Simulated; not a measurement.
# CGeBH5, a composed functional: a self-consistent calculation at fixed positions

Program: an electronic-structure code (development build), plane waves with its own PAW datasets. The system is an isolated atom, molecule or cluster in a periodic box.

## Input

Lengths are in Å, energies in eV and positions fractional. Keys for the starting density, mixing and convergence are left out.

```yaml
crystal:
  lattice:
    - [10.057108, 0.0, 0.0]
    - [0.0, 11.893043, 0.0]
    - [0.0, 0.0, 9.294033]
  atoms:
    - { symbol: C, position: [0.540462769, 0.472572665, 0.564700906] }
    - { symbol: Ge, position: [0.486885298, 0.617546492, 0.488773198] }
    - { symbol: B, position: [0.45415751, 0.376871753, 0.553519049] }
    - { symbol: H, position: [0.638725069, 0.457029698, 0.606577528] }
    - { symbol: H, position: [0.595959831, 0.665934914, 0.390936978] }
    - { symbol: H, position: [0.361274931, 0.608425551, 0.399049643] }
    - { symbol: H, position: [0.468024188, 0.694495258, 0.609063022] }
    - { symbol: H, position: [0.379428026, 0.305504742, 0.547057873] }
kpoints:
  mp_grid: { grid: [1, 1, 1], shift: [0, 0, 0] }
magnetization:
  spin_polarized: false
scf:
  occupations: { method: fermi_dirac }
hamiltonian:
  pseudopotentials: { kind: paw }
  xc:
    exchange: hjs_pbesol
    correlation: pbesol
    exx: { coeff: 0.173, omega: 0.207 }
basis:
  ecutwfc: 420
```

## Result

- Free energy: -4738.6358 eV per cell, -592.3295 eV per atom (its zero depends on the PAW datasets)
- Valence electrons: 26
- k-points at the start of the run: 1
- Spin: not polarised

Electrons near each atom are the smooth valence density's integral over a sphere (radii in Å: C 1.06, Ge 1.40, B 1.15, H 0.66). The spheres may overlap, only waves up to 11 Å⁻¹ are summed, and the values aren't ionic charges.

| Atom | Electrons |
|---|---|
| C 1 | 4.25 |
| Ge 2 | 13.71 |
| B 3 | 3.18 |
| H 4 | 0.85 |
| H 5 | 0.68 |
| H 6 | 0.69 |
| H 7 | 0.73 |
| H 8 | 0.81 |

Long-wave Fourier components of the smooth valence density, as its integral over the cell times exp(-iG·r), in electrons:

| h k l | d, Å | Re | Im |
|---|---|---|---|
| 0 1 0 | 11.893 | -18.8 | 7.75 |
| 1 0 0 | 10.057 | -23.4 | -1.20 |
| 0 0 1 | 9.294 | -23.2 | 1.73 |
| 1 1 0 | 7.679 | 17.2 | -7.23 |
| 1 -1 0 | 7.679 | 16.9 | 7.80 |
| 0 1 1 | 7.323 | 18.9 | -8.70 |
| 0 1 -1 | 7.323 | 14.7 | -5.72 |
| 1 0 1 | 6.826 | 20.8 | -0.40 |
| 1 0 -1 | 6.826 | 21.4 | 2.79 |
| 0 2 0 | 5.947 | 3.76 | -10.0 |
| 1 1 1 | 5.920 | -16.5 | 7.94 |
| 1 1 -1 | 5.920 | -14.4 | 5.43 |
| 1 -1 1 | 5.920 | -12.9 | -5.96 |
| 1 -1 -1 | 5.920 | -17.5 | -8.83 |

This state isn't known to be the ground state.
